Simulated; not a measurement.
# Ge4Ru4Lu4, PBE: a self-consistent calculation at fixed positions

Program: an electronic-structure code (development build), plane waves with its own PAW datasets. The cell is a slab in vacuum. It was generated, and needn't be a real material.

## Input

Lengths are in Å, energies in eV and positions fractional. Keys for the starting density, mixing and convergence are left out.

```yaml
crystal:
  lattice:
    - [8.146984, 0.0, 0.0]
    - [2.338201, 8.463125, 0.0]
    - [0.0, 0.0, 13.094468]
  atoms:
    - { symbol: Ge, position: [0.31948, 0.675973, 0.090417] }
    - { symbol: Ge, position: [0.310821, 0.151527, 0.063584] }
    - { symbol: Ge, position: [0.844487, 0.990638, 0.133431] }
    - { symbol: Ge, position: [0.908817, 0.466194, 0.123506] }
    - { symbol: Ru, position: [0.045357, 0.687721, 0.180315] }
    - { symbol: Ru, position: [0.873764, 0.236729, 0.235415] }
    - { symbol: Ru, position: [0.563358, 0.114108, 0.219972] }
    - { symbol: Ru, position: [0.184693, 0.436913, 0.009313] }
    - { symbol: Lu, position: [0.583902, 0.322975, 0.076768] }
    - { symbol: Lu, position: [0.224487, 0.953891, 0.212115] }
    - { symbol: Lu, position: [0.221913, 0.393916, 0.242281] }
    - { symbol: Lu, position: [0.614482, 0.792465, 0.105714] }
kpoints:
  mp_grid: { grid: [3, 2, 1], shift: [0.5, 0.0, 0.0] }
magnetization:
  spin_polarized: false
scf:
  occupations: { method: fermi_dirac }
  lower_state_search: "off"
hamiltonian:
  pseudopotentials: { kind: paw }
  xc: pbe
basis:
  ecutwfc: 420
```

## Result

- Free energy: -99615.9840 eV per cell, -8301.3320 eV per atom (its zero depends on the PAW datasets)
- Energy extrapolated to zero smearing: -99615.7528 eV per cell
- Valence electrons: 220
- k-points at the start of the run: 4
- Spin: not polarised

Electrons near each atom are the smooth valence density's integral over a sphere (radii in Å: Ge 1.40, Ru 1.40, Lu 1.40). The spheres may overlap, only waves up to 11 Å⁻¹ are summed, and the values aren't ionic charges.

| Atom | Electrons |
|---|---|
| Ge 1 | 12.90 |
| Ge 2 | 12.83 |
| Ge 3 | 12.89 |
| Ge 4 | 12.92 |
| Ru 5 | 14.99 |
| Ru 6 | 14.85 |
| Ru 7 | 14.96 |
| Ru 8 | 14.84 |
| Lu 9 | 22.81 |
| Lu 10 | 22.73 |
| Lu 11 | 22.79 |
| Lu 12 | 22.68 |

Long-wave Fourier components of the smooth valence density, as its integral over the cell times exp(-iG·r), in electrons:

| h k l | d, Å | Re | Im |
|---|---|---|---|
| 0 0 1 | 13.095 | 117 | -152 |
| 0 1 0 | 8.463 | -5.04 | -23.8 |
| 1 0 0 | 7.853 | -4.85 | -26.4 |
| 0 1 1 | 7.108 | -26.8 | -13.5 |
| 0 1 -1 | 7.108 | 3.05 | 4.59 |
| 1 0 1 | 6.735 | -32.4 | -12.3 |
| 1 0 -1 | 6.735 | 0.16 | -0.62 |
| 1 1 0 | 6.717 | -16.4 | 22.0 |
| 0 0 2 | 6.547 | -33.6 | -120 |
| 1 1 1 | 5.977 | 0.77 | 19.5 |
| 1 1 -1 | 5.977 | -21.3 | 6.05 |
| 0 1 2 | 5.178 | -14.2 | 3.37 |
| 0 1 -2 | 5.178 | -33.5 | 11.8 |
| 1 -1 0 | 5.117 | -19.7 | 8.91 |

This state isn't known to be the ground state.
